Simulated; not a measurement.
# Pb4Ti2O10, PBE +U: a self-consistent calculation at fixed positions

Program: an electronic-structure code (development build), plane waves with its own PAW datasets. The cell is a known structure type with other elements put in, at an estimated volume. It was generated, and needn't be a real material.

## Input

Lengths are in Å, energies in eV and positions fractional. Keys for the starting density, mixing and convergence are left out.

```yaml
crystal:
  lattice:
    - [0.0, 5.71696149, 0.0]
    - [7.02717274, -2.85848124, 0.0]
    - [2.96407047, 0.0, -6.60520934]
  symmetry: { detect: false, time_reversal: true }
  atoms:
    - { symbol: Pb, position: [0.13713, 0.27426, 0.88553] }
    - { symbol: Pb, position: [0.86287, 0.72574, 0.11447] }
    - { symbol: Pb, position: [0.5135, 0.027, 0.74372] }
    - { symbol: Pb, position: [0.4865, 0.973, 0.25628] }
    - { symbol: Ti, position: [0.83103, 0.66206, 0.65939], spin: 1.0 }
    - { symbol: Ti, position: [0.16897, 0.33794, 0.34061], spin: -1.0 }
    - { symbol: O, position: [0.0859, 0.1718, 0.6001] }
    - { symbol: O, position: [0.9141, 0.8282, 0.3999] }
    - { symbol: O, position: [0.0953, 0.7056, 0.7818] }
    - { symbol: O, position: [0.3897, 0.2944, 0.2182] }
    - { symbol: O, position: [0.9047, 0.2944, 0.2182] }
    - { symbol: O, position: [0.6103, 0.7056, 0.7818] }
    - { symbol: O, position: [0.7009, 0.4018, 0.6931] }
    - { symbol: O, position: [0.2991, 0.5982, 0.3069] }
    - { symbol: O, position: [0.255, 0.0, 0.0] }
    - { symbol: O, position: [0.745, 0.0, 0.0] }
kpoints:
  mp_grid: { grid: [4, 3, 3], shift: [0.0, 0.5, 0.5] }
magnetization:
  spin_polarized: true
scf:
  occupations: { method: fermi_dirac }
  lower_state_search: standard
hamiltonian:
  pseudopotentials: { kind: paw }
  xc: pbe
  hubbard:
    projectors: all-electron-ortho-atomic
    sites: [{ species: Ti, l: d, u_eff: 3.84 }]
basis:
  ecutwfc: 420
```

## Result

- Free energy: -58290.0066 eV per cell, -3643.1254 eV per atom (its zero depends on the PAW datasets)
- Energy extrapolated to zero smearing: -58289.7979 eV per cell
- Valence electrons: 140
- k-points at the start of the run: 19
- Spin: collinear
- Total spin moment of the cell: about 1.5 μB

Electrons near each atom are the smooth valence density's integral over a sphere (radii in Å: Pb 1.40, Ti 1.40, O 0.95). The spheres may overlap, only waves up to 11 Å⁻¹ are summed, and the values aren't ionic charges. The spin moments are the program's own, from other spheres that don't overlap.

| Atom | Electrons | Spin moment, μB |
|---|---|---|
| Pb 1 | 11.81 | 0.02 |
| Pb 2 | 11.81 | 0.02 |
| Pb 3 | 11.80 | 0.01 |
| Pb 4 | 11.80 | 0.01 |
| Ti 5 | 13.31 | -0.01 |
| Ti 6 | 13.31 | -0.01 |
| O 7 | 5.63 | 0.10 |
| O 8 | 5.63 | 0.10 |
| O 9 | 5.63 | 0.15 |
| O 10 | 5.63 | 0.15 |
| O 11 | 5.63 | 0.15 |
| O 12 | 5.63 | 0.15 |
| O 13 | 5.64 | 0.12 |
| O 14 | 5.64 | 0.12 |
| O 15 | 5.63 | 0.06 |
| O 16 | 5.63 | 0.06 |

Long-wave Fourier components of the smooth valence density, as its integral over the cell times exp(-iG·r), in electrons:

| h k l | d, Å | Re | Im |
|---|---|---|---|
| 0 0 1 | 6.605 | 8.33 | 0.00 |
| 0 1 0 | 6.411 | 9.74 | 0.00 |
| 0 1 1 | 5.985 | 5.98 | 0.00 |
| 1 -1 0 | 5.221 | 8.38 | 0.00 |
| 1 0 0 | 5.221 | 8.38 | 0.00 |
| 1 -1 -1 | 4.475 | -12.8 | 0.00 |
| 1 0 1 | 4.475 | -12.8 | 0.00 |
| 0 1 -1 | 3.875 | 15.4 | 0.00 |
| 1 -1 1 | 3.800 | 10.6 | 0.00 |
| 1 0 -1 | 3.800 | 10.6 | 0.00 |
| 0 1 2 | 3.596 | 18.4 | 0.00 |
| 1 -2 -1 | 3.552 | 8.77 | 0.00 |
| 1 1 1 | 3.552 | 8.77 | 0.00 |
| 0 2 1 | 3.502 | 21.2 | 0.00 |

This state isn't known to be the ground state.
